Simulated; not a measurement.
# RuHf, r2SCAN: a self-consistent calculation at fixed positions

Program: an electronic-structure code (development build), plane waves with its own PAW datasets. The cell is strained, with displaced atoms. It was generated, and needn't be a real material.

## Input

Lengths are in Å, energies in eV and positions fractional. Keys for the starting density, mixing and convergence are left out.

```yaml
crystal:
  lattice:
    - [3.153777, 0.038125, -0.008415]
    - [0.038125, 3.178939, -0.001713]
    - [-0.008415, -0.001713, 3.196048]
  atoms:
    - { symbol: Ru, position: [0.507987, 0.497437, 0.517259] }
    - { symbol: Hf, position: [0.002437, 0.012058, 0.994259] }
kpoints:
  mp_grid: { grid: [6, 6, 6], shift: [0.0, 0.0, 0.0] }
magnetization:
  spin_polarized: false
scf:
  occupations: { method: tetrahedron }
  lower_state_search: "off"
hamiltonian:
  pseudopotentials: { kind: paw }
  xc: r2scan
basis:
  ecutwfc: 500
```

## Result

- Free energy: -21625.3385 eV per cell, -10812.6692 eV per atom (its zero depends on the PAW datasets)
- Valence electrons: 42
- k-points at the start of the run: 112
- Spin: not polarised

Electrons near each atom are the smooth valence density's integral over a sphere (radii in Å: Ru 1.40, Hf 1.40). The spheres may overlap, only waves up to 11 Å⁻¹ are summed, and the values aren't ionic charges.

| Atom | Electrons |
|---|---|
| Ru 1 | 15.44 |
| Hf 2 | 24.27 |

Long-wave Fourier components of the smooth valence density, as its integral over the cell times exp(-iG·r), in electrons:

| h k l | d, Å | Re | Im |
|---|---|---|---|
| 0 0 1 | 3.196 | 7.92 | 1.78 |
| 0 1 0 | 3.178 | 7.80 | -1.54 |
| 1 0 0 | 3.153 | 7.85 | 0.24 |
| 1 1 0 | 2.266 | 20.8 | -1.50 |
| 0 1 -1 | 2.255 | 20.6 | -0.68 |
| 0 1 1 | 2.252 | 20.6 | -1.18 |
| 1 0 -1 | 2.251 | 20.6 | -0.30 |
| 1 0 1 | 2.239 | 20.4 | -0.80 |
| 1 -1 0 | 2.212 | 20.2 | 0.37 |
| 1 1 -1 | 1.852 | 6.03 | -1.77 |
| 1 1 1 | 1.845 | 6.11 | 0.09 |
| 1 -1 -1 | 1.821 | 6.02 | 0.06 |
| 1 -1 1 | 1.816 | 6.03 | 1.85 |
| 0 0 2 | 1.598 | 12.3 | -0.14 |

This state isn't known to be the ground state.
